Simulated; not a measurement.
# S4Ni6Tl4, PBE: a self-consistent calculation at fixed positions

Program: an electronic-structure code (development build), plane waves with its own PAW datasets. The cell is a known structure type with other elements put in, then strained and with its atoms displaced. It was generated, and needn't be a real material.

## Input

Lengths are in Å, energies in eV and positions fractional. Keys for the starting density, mixing and convergence are left out.

```yaml
crystal:
  lattice:
    - [5.522425, 3.982512, 0.053276]
    - [5.539545, -4.00598, 0.018652]
    - [-0.091395, -4.019067, -5.820538]
  atoms:
    - { symbol: S, position: [0.504375, 0.724348, 0.182738] }
    - { symbol: S, position: [0.070782, 0.67775, 0.829155] }
    - { symbol: S, position: [0.500889, 0.270599, 0.785861] }
    - { symbol: S, position: [0.951738, 0.302558, 0.206761] }
    - { symbol: Ni, position: [0.983129, 0.994155, 0.496686] }
    - { symbol: Ni, position: [0.514746, 0.517206, 0.52418] }
    - { symbol: Tl, position: [0.545768, 0.159335, 0.327824] }
    - { symbol: Tl, position: [0.465114, 0.829106, 0.685195] }
    - { symbol: Ni, position: [0.243473, 0.993614, 0.209341] }
    - { symbol: Ni, position: [0.802526, 0.949941, 0.805987] }
    - { symbol: Tl, position: [0.99289, 0.29538, 0.726099] }
    - { symbol: Tl, position: [0.955678, 0.748509, 0.257128] }
    - { symbol: Ni, position: [0.756185, 0.723477, 0.473111] }
    - { symbol: Ni, position: [0.190667, 0.271703, 0.548609] }
kpoints:
  mp_grid: { grid: [3, 3, 3], shift: [0.0, 0.5, 0.5] }
magnetization:
  spin_polarized: false
scf:
  occupations: { method: fermi_dirac }
  lower_state_search: "off"
hamiltonian:
  pseudopotentials: { kind: paw }
  xc: pbe
basis:
  ecutwfc: 420
```

## Result

- Free energy: -84422.7860 eV per cell, -6030.1990 eV per atom (its zero depends on the PAW datasets)
- Energy extrapolated to zero smearing: -84422.6479 eV per cell
- Valence electrons: 184
- k-points at the start of the run: 14
- Spin: not polarised

Electrons near each atom are the smooth valence density's integral over a sphere (radii in Å: S 1.32, Ni 1.38, Tl 1.40). The spheres may overlap, only waves up to 11 Å⁻¹ are summed, and the values aren't ionic charges.

| Atom | Electrons |
|---|---|
| S 1 | 5.40 |
| S 2 | 5.38 |
| S 3 | 5.45 |
| S 4 | 5.28 |
| Ni 5 | 17.70 |
| Ni 6 | 17.77 |
| Tl 7 | 11.38 |
| Tl 8 | 11.35 |
| Ni 9 | 17.60 |
| Ni 10 | 17.80 |
| Tl 11 | 11.58 |
| Tl 12 | 11.38 |
| Ni 13 | 18.09 |
| Ni 14 | 18.19 |

Long-wave Fourier components of the smooth valence density, as its integral over the cell times exp(-iG·r), in electrons:

| h k l | d, Å | Re | Im |
|---|---|---|---|
| 0 0 1 | 5.802 | -59.7 | 4.07 |
| 1 0 -1 | 5.697 | 15.4 | -6.96 |
| 0 1 0 | 5.681 | 29.9 | 8.62 |
| 0 1 1 | 5.647 | 16.3 | -5.42 |
| 1 0 0 | 5.596 | 12.3 | 7.12 |
| 1 1 0 | 5.529 | -8.51 | -6.99 |
| 1 1 -1 | 4.051 | 11.8 | 8.47 |
| 1 -1 -1 | 3.994 | -5.38 | -12.3 |
| 1 1 1 | 3.956 | -6.99 | 7.47 |
| 1 0 -2 | 3.350 | 26.1 | 0.63 |
| 0 1 -1 | 3.333 | 1.65 | 7.64 |
| 0 1 2 | 3.313 | -34.0 | 7.90 |
| 1 -1 -2 | 3.303 | 45.3 | 8.97 |
| 1 0 1 | 3.289 | -11.7 | -1.97 |

This state isn't known to be the ground state.
